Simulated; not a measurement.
# SbS2Rb, PBE: a self-consistent calculation at fixed positions

Program: an electronic-structure code (development build), plane waves with its own PAW datasets. The cell is a known structure type with other elements put in, at an estimated volume. It was generated, and needn't be a real material.

## Input

Lengths are in Å, energies in eV and positions fractional. Keys for the starting density, mixing and convergence are left out.

```yaml
crystal:
  lattice:
    - [2.113936, 3.661444, 0.0]
    - [-2.113936, 3.661444, 0.0]
    - [-2.113936, 1.220478, 7.692962]
  atoms:
    - { symbol: Sb, position: [0.5, 0.0, 0.5] }
    - { symbol: S, position: [0.2327, 0.5346, 0.6981] }
    - { symbol: S, position: [0.7673, 0.4654, 0.3019] }
    - { symbol: Rb, position: [0.0, 0.0, 0.0] }
kpoints:
  mp_grid: { grid: [5, 5, 3], shift: [0.0, 0.0, 0.5] }
magnetization:
  spin_polarized: false
scf:
  occupations: { method: fermi_dirac, width: 0.0282 }
  lower_state_search: "off"
hamiltonian:
  pseudopotentials: { kind: paw }
  xc: pbe
basis:
  ecutwfc: 420
```

## Result

- Free energy: -11558.5551 eV per cell, -2889.6388 eV per atom (its zero depends on the PAW datasets)
- Energy extrapolated to zero smearing: -11558.5551 eV per cell
- Valence electrons: 36
- k-points at the start of the run: 24
- Spin: not polarised

Electrons near each atom are the smooth valence density's integral over a sphere (radii in Å: Sb 1.40, S 1.32, Rb 1.40). The spheres may overlap, only waves up to 11 Å⁻¹ are summed, and the values aren't ionic charges.

| Atom | Electrons |
|---|---|
| Sb 1 | 12.73 |
| S 2 | 5.20 |
| S 3 | 5.20 |
| Rb 4 | 7.46 |

Long-wave Fourier components of the smooth valence density, as the integral over the cell of the density times exp(-iG·r), in electrons:

| h k l | d, Å | Re | Im |
|---|---|---|---|
| 0 0 1 | 7.693 | -9.23 | 0.00 |
| 0 0 2 | 3.846 | 9.81 | 0.00 |
| 1 1 0 | 3.616 | -4.12 | 0.00 |
| 0 1 1 | 3.616 | -4.12 | 0.00 |
| 1 0 0 | 3.616 | -4.12 | 0.00 |
| 1 1 1 | 3.490 | 8.24 | 0.00 |
| 0 1 0 | 3.490 | 8.24 | 0.00 |
| 1 0 -1 | 3.490 | 8.24 | 0.00 |
| 1 1 -1 | 3.091 | 18.4 | 0.00 |
| 0 1 2 | 3.091 | 18.4 | 0.00 |
| 1 0 1 | 3.091 | 18.4 | 0.00 |
| 0 1 -1 | 2.869 | -2.07 | 0.00 |
| 1 1 2 | 2.869 | -2.07 | 0.00 |
| 1 0 -2 | 2.869 | -2.07 | 0.00 |

This state isn't known to be the ground state.
